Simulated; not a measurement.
# Cd4As6I2, PBEsol with spin-orbit coupling: a self-consistent calculation at fixed positions

Program: an electronic-structure code (development build), plane waves with its own PAW datasets. The cell matches entry 9011252 of the Crystallography Open Database, at 0.994 times its volume per atom.

## Input

Lengths are in Å, energies in eV and positions fractional. Keys for the starting density, mixing and convergence are left out.

```yaml
crystal:
  lattice:
    - [4.209033, 4.786803, 0.0]
    - [4.209033, -4.786803, 0.0]
    - [1.466476, 0.0, -7.798407]
  atoms:
    - { symbol: Cd, position: [0.3895, 0.1007, 0.71] }
    - { symbol: Cd, position: [0.8993, 0.6105, 0.79] }
    - { symbol: Cd, position: [0.6105, 0.8993, 0.29] }
    - { symbol: Cd, position: [0.1007, 0.3895, 0.21] }
    - { symbol: As, position: [0.1715, 0.0771, 0.0307] }
    - { symbol: As, position: [0.9229, 0.8285, 0.4693] }
    - { symbol: As, position: [0.8285, 0.9229, 0.9693] }
    - { symbol: As, position: [0.0771, 0.1715, 0.5307] }
    - { symbol: As, position: [0.7905, 0.2095, 0.75] }
    - { symbol: As, position: [0.2095, 0.7905, 0.25] }
    - { symbol: I, position: [0.3736, 0.6264, 0.75] }
    - { symbol: I, position: [0.6264, 0.3736, 0.25] }
kpoints:
  mp_grid: { grid: [3, 3, 3], shift: [0.5, 0.5, 0.0] }
magnetization:
  noncollinear: true
  spin_orbit: true
scf:
  occupations: { method: fermi_dirac, width: 0.0819 }
hamiltonian:
  pseudopotentials: { kind: paw_fr }
  xc: pbesol
basis:
  ecutwfc: 420
```

## Result

- Free energy: -76498.4124 eV per cell, -6374.8677 eV per atom (its zero depends on the PAW datasets)
- Energy extrapolated to zero smearing: -76498.4122 eV per cell
- Valence electrons: 204
- k-points at the start of the run: 10
- Spin: spinor wavefunctions, with every site's spin moment under 0.01 μB

Electrons near each atom are the smooth valence density's integral over a sphere (radii in Å: Cd 1.40, As 1.40, I 1.40). The spheres may overlap, only waves up to 11 Å⁻¹ are summed, and the values aren't ionic charges.

| Atom | Electrons |
|---|---|
| Cd 1 | 18.75 |
| Cd 2 | 18.75 |
| Cd 3 | 18.75 |
| Cd 4 | 18.75 |
| As 5 | 14.13 |
| As 6 | 14.13 |
| As 7 | 14.13 |
| As 8 | 14.13 |
| As 9 | 14.14 |
| As 10 | 14.14 |
| I 11 | 15.08 |
| I 12 | 15.08 |

Long-wave Fourier components of the smooth valence density, as its integral over the cell times exp(-iG·r), in electrons:

| h k l | d, Å | Re | Im |
|---|---|---|---|
| 0 1 0 | 6.260 | 23.9 | 0.00 |
| 1 0 0 | 6.260 | 23.9 | 0.00 |
| 0 1 1 | 5.253 | 2.24 | 0.00 |
| 1 0 1 | 5.253 | -2.24 | 0.00 |
| 1 -1 0 | 4.787 | 3.05 | 0.00 |
| 0 1 -1 | 4.579 | -8.25 | 0.00 |
| 1 0 -1 | 4.579 | 8.25 | 0.00 |
| 1 1 0 | 4.136 | -14.0 | 0.00 |
| 1 -1 1 | 4.080 | 17.9 | 0.00 |
| 1 -1 -1 | 4.080 | -17.9 | 0.00 |
| 0 0 2 | 3.899 | -59.0 | 0.00 |
| 0 1 2 | 3.539 | 8.56 | 0.00 |
| 1 0 2 | 3.539 | 8.56 | 0.00 |
| 1 1 2 | 3.142 | -10.0 | 0.00 |

This state isn't known to be the ground state.
